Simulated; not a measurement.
# I8Ti2, r2SCANh: a self-consistent calculation at fixed positions

Program: an electronic-structure code (development build), plane waves with its own PAW datasets. The cell is strained, with displaced atoms. It was generated, and needn't be a real material.

## Input

Lengths are in Å, energies in eV and positions fractional. Keys for the starting density, mixing and convergence are left out.

```yaml
crystal:
  lattice:
    - [6.539011, 4.141218, 0.102534]
    - [6.607837, -4.25388, 0.067491]
    - [-0.010832, -0.030428, -7.240255]
  atoms:
    - { symbol: I, position: [0.267911, 0.957762, 0.605029] }
    - { symbol: I, position: [0.054229, 0.738372, 0.892273] }
    - { symbol: I, position: [0.727353, 0.007926, 0.375655] }
    - { symbol: I, position: [0.994648, 0.254736, 0.08082] }
    - { symbol: I, position: [0.508708, 0.268621, 0.898474] }
    - { symbol: I, position: [0.740795, 0.502965, 0.579086] }
    - { symbol: I, position: [0.56111, 0.685386, 0.047167] }
    - { symbol: I, position: [0.278443, 0.459299, 0.454993] }
    - { symbol: Ti, position: [0.339652, 0.64996, 0.745362] }
    - { symbol: Ti, position: [0.69442, 0.306663, 0.267895] }
kpoints:
  mp_grid: { grid: [2, 2, 2], shift: [0, 0, 0] }
magnetization:
  spin_polarized: false
scf:
  occupations: { method: fermi_dirac }
hamiltonian:
  pseudopotentials: { kind: paw }
  xc: r2scanh
basis:
  ecutwfc: 500
```

## Result

The hybrid ran on the mesh above. Its free energy and density were then corrected to a 3×3×3 mesh, by adding the change that an r2SCAN run showed between the two meshes.

- Free energy: -65239.2544 eV per cell, -6523.9254 eV per atom (its zero depends on the PAW datasets)
- Valence electrons: 160
- k-points at the start of the run: 8
- Spin: not polarised

Electrons near each atom are the smooth valence density's integral over a sphere (radii in Å: I 1.40, Ti 1.40). The spheres may overlap, only waves up to 11 Å⁻¹ are summed, and the values aren't ionic charges.

| Atom | Electrons |
|---|---|
| I 1 | 15.16 |
| I 2 | 15.23 |
| I 3 | 15.17 |
| I 4 | 15.10 |
| I 5 | 15.09 |
| I 6 | 15.09 |
| I 7 | 15.10 |
| I 8 | 15.11 |
| Ti 9 | 11.05 |
| Ti 10 | 10.70 |

Long-wave Fourier components of the smooth valence density, as its integral over the cell times exp(-iG·r), in electrons:

| h k l | d, Å | Re | Im |
|---|---|---|---|
| 0 0 1 | 7.239 | -0.33 | 8.53 |
| 0 1 0 | 7.129 | -19.4 | -2.88 |
| 1 0 0 | 7.021 | -16.5 | 3.01 |
| 1 1 0 | 6.573 | 28.1 | -0.17 |
| 0 1 -1 | 5.081 | 21.5 | 7.82 |
| 1 0 -1 | 5.078 | -23.9 | 7.94 |
| 0 1 1 | 5.078 | -26.4 | -5.26 |
| 1 0 1 | 5.003 | 33.7 | -0.52 |
| 1 1 -1 | 4.902 | 2.94 | -10.4 |
| 1 1 1 | 4.831 | 3.97 | 2.34 |
| 1 -1 0 | 4.197 | -7.14 | -0.62 |
| 1 2 0 | 3.912 | -1.42 | 4.59 |
| 2 1 0 | 3.858 | 2.49 | -5.54 |
| 1 -1 -1 | 3.645 | -27.7 | 4.72 |

This state isn't known to be the ground state.
